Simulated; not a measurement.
# F8Na2Au2C8H8, r2SCAN: a self-consistent calculation at fixed positions

Program: an electronic-structure code (development build), plane waves with its own PAW datasets. The cell is a stack of two films. It was generated, and needn't be a real material.

## Input

Lengths are in Å, energies in eV and positions fractional. Keys for the starting density, mixing and convergence are left out.

```yaml
crystal:
  lattice:
    - [5.55245, -0.11855, -0.001405]
    - [-0.11855, 5.687328, -0.01771]
    - [-0.002962, -0.037345, 12.474393]
  atoms:
    - { symbol: F, position: [0.652731, 0.373447, 0.235468] }
    - { symbol: F, position: [0.173619, 0.528187, 0.230795] }
    - { symbol: F, position: [0.31148, 0.007578, 0.233363] }
    - { symbol: F, position: [0.823194, 0.853718, 0.229993] }
    - { symbol: F, position: [0.325082, 0.37716, 0.0495] }
    - { symbol: F, position: [0.787669, 0.511419, 0.053285] }
    - { symbol: F, position: [0.688398, 0.035136, 0.047673] }
    - { symbol: F, position: [0.170269, 0.874038, 0.052875] }
    - { symbol: Na, position: [0.984336, 0.187772, 0.14286] }
    - { symbol: Na, position: [0.480645, 0.693452, 0.135832] }
    - { symbol: Au, position: [0.494992, 0.210873, 0.339278] }
    - { symbol: Au, position: [0.979698, 0.702737, 0.339725] }
    - { symbol: C, position: [0.61526, 0.027162, 0.716673] }
    - { symbol: C, position: [0.099433, 0.402404, 0.663005] }
    - { symbol: C, position: [0.461055, 0.53376, 0.935995] }
    - { symbol: C, position: [0.969272, 0.917131, 0.458105] }
    - { symbol: C, position: [0.48021, 0.907776, 0.665866] }
    - { symbol: C, position: [0.977434, 0.539949, 0.720019] }
    - { symbol: C, position: [0.586993, 0.423553, 0.461182] }
    - { symbol: C, position: [0.093861, 0.036854, 0.919941] }
    - { symbol: H, position: [0.693452, 0.13346, 0.7768] }
    - { symbol: H, position: [0.175557, 0.315388, 0.612344] }
    - { symbol: H, position: [0.38149, 0.624507, 0.869236] }
    - { symbol: H, position: [0.892997, 0.817439, 0.504777] }
    - { symbol: H, position: [0.384367, 0.813682, 0.605827] }
    - { symbol: H, position: [0.887044, 0.622576, 0.776139] }
    - { symbol: H, position: [0.679977, 0.304143, 0.505583] }
    - { symbol: H, position: [0.183739, 0.13095, 0.876768] }
kpoints:
  mp_grid: { grid: [3, 3, 2], shift: [0.5, 0.5, 0.5] }
magnetization:
  spin_polarized: false
scf:
  occupations: { method: fermi_dirac }
  lower_state_search: "off"
hamiltonian:
  pseudopotentials: { kind: paw }
  xc: r2scan
total_charge: 1
basis:
  ecutwfc: 500
```

## Result

- Free energy: -37886.7654 eV per cell, -1353.0988 eV per atom (its zero depends on the PAW datasets)
- Energy extrapolated to zero smearing: -37886.6002 eV per cell
- Valence electrons: 151
- k-points at the start of the run: 9
- Spin: not polarised

Electrons near each atom are the smooth valence density's integral over a sphere (radii in Å: F 0.96, Na 1.40, Au 1.40, C 1.06, H 0.66). The spheres may overlap, only waves up to 11 Å⁻¹ are summed, and the values aren't ionic charges.

| Atom | Electrons |
|---|---|
| F 1 | 6.76 |
| F 2 | 6.71 |
| F 3 | 6.71 |
| F 4 | 6.72 |
| F 5 | 6.53 |
| F 6 | 6.49 |
| F 7 | 6.52 |
| F 8 | 6.52 |
| Na 9 | 8.37 |
| Na 10 | 8.44 |
| Au 11 | 18.18 |
| Au 12 | 18.12 |
| C 13 | 4.60 |
| C 14 | 4.47 |
| C 15 | 3.18 |
| C 16 | 3.88 |
| C 17 | 4.60 |
| C 18 | 4.38 |
| C 19 | 3.66 |
| C 20 | 3.37 |
| H 21 | 0.88 |
| H 22 | 1.09 |
| H 23 | 0.84 |
| H 24 | 1.16 |
| H 25 | 0.88 |
| H 26 | 0.96 |
| H 27 | 0.96 |
| H 28 | 1.15 |

Long-wave Fourier components of the smooth valence density, as its integral over the cell times exp(-iG·r), in electrons:

| h k l | d, Å | Re | Im |
|---|---|---|---|
| 0 0 1 | 12.474 | 13.3 | -60.5 |
| 0 0 2 | 6.237 | -20.9 | -7.91 |
| 0 1 0 | 5.683 | -1.06 | 0.61 |
| 1 0 0 | 5.549 | -0.79 | 2.10 |
| 0 1 -1 | 5.184 | -0.64 | -1.61 |
| 0 1 1 | 5.160 | 1.15 | 1.12 |
| 1 0 -1 | 5.071 | -3.78 | -5.14 |
| 1 0 1 | 5.069 | 0.38 | -4.16 |
| 0 1 -2 | 4.214 | -0.68 | -1.08 |
| 0 1 2 | 4.188 | 0.71 | -1.54 |
| 0 0 3 | 4.158 | 25.8 | -10.1 |
| 1 0 -2 | 4.147 | 0.12 | -0.29 |
| 1 0 2 | 4.144 | -3.24 | 1.15 |
| 1 -1 0 | 4.057 | -2.61 | -22.8 |

This state isn't known to be the ground state.
